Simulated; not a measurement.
# TaCuN2Ni, r2SCAN0: a self-consistent calculation at fixed positions

Program: an electronic-structure code (development build), plane waves with its own PAW datasets. The cell is a crystal's, with a point defect. It was generated, and needn't be a real material.

## Input

Lengths are in Å, energies in eV and positions fractional. Keys for the starting density, mixing and convergence are left out.

```yaml
crystal:
  lattice:
    - [3.292455, -0.018655, -0.059333]
    - [-1.662383, 2.996335, -0.020189]
    - [-0.099204, -2.098038, 6.333973]
  atoms:
    - { symbol: Ta, position: [0.505946, 0.024322, 0.497213] }
    - { symbol: Cu, position: [0.985228, 0.98363, 0.008561], spin: 1.0 }
    - { symbol: "N", position: [0.140314, 0.253394, 0.354844] }
    - { symbol: "N", position: [0.873125, 0.735675, 0.644332] }
    - { symbol: Ni, position: [0.727643, 0.595177, 0.195387], spin: 2.0 }
kpoints:
  mp_grid: { grid: [6, 6, 3], shift: [0, 0, 0] }
magnetization:
  spin_polarized: true
scf:
  occupations: { method: fermi_dirac }
hamiltonian:
  pseudopotentials: { kind: paw }
  xc: r2scan0
basis:
  ecutwfc: 500
```

## Result

- Free energy: -23179.4243 eV per cell, -4635.8849 eV per atom (its zero depends on the PAW datasets)
- Energy extrapolated to zero smearing: -23179.4243 eV per cell
- Valence electrons: 60
- k-points at the start of the run: 56
- Spin: collinear, with every site's spin moment under 0.01 μB

Electrons near each atom are the smooth valence density's integral over a sphere (radii in Å: Ta 1.40, Cu 1.40, N 1.02, Ni 1.38). The spheres may overlap, only waves up to 11 Å⁻¹ are summed, and the values aren't ionic charges.

| Atom | Electrons |
|---|---|
| Ta 1 | 11.44 |
| Cu 2 | 18.84 |
| N 3 | 5.11 |
| N 4 | 4.96 |
| Ni 5 | 18.46 |

Long-wave Fourier components of the smooth valence density, as its integral over the cell times exp(-iG·r), in electrons:

| h k l | d, Å | Re | Im |
|---|---|---|---|
| 0 0 1 | 6.295 | 6.92 | -16.9 |
| 0 0 2 | 3.147 | 8.99 | -10.3 |
| 0 1 -1 | 2.965 | 2.71 | -4.45 |
| 1 -1 0 | 2.870 | 22.1 | -11.1 |
| 0 1 0 | 2.819 | 8.59 | 8.23 |
| 1 0 0 | 2.815 | 10.7 | 14.5 |
| 1 0 -1 | 2.781 | 7.95 | 4.28 |
| 1 -1 1 | 2.758 | 14.4 | -11.8 |
| 0 1 -2 | 2.563 | 16.2 | -10.5 |
| 1 -1 -1 | 2.486 | 24.0 | 6.34 |
| 1 0 1 | 2.401 | 23.0 | 6.27 |
| 1 0 -2 | 2.338 | -2.90 | -7.01 |
| 0 1 1 | 2.304 | 7.46 | 12.5 |
| 1 -1 2 | 2.282 | -7.81 | -0.26 |

This state isn't known to be the ground state.
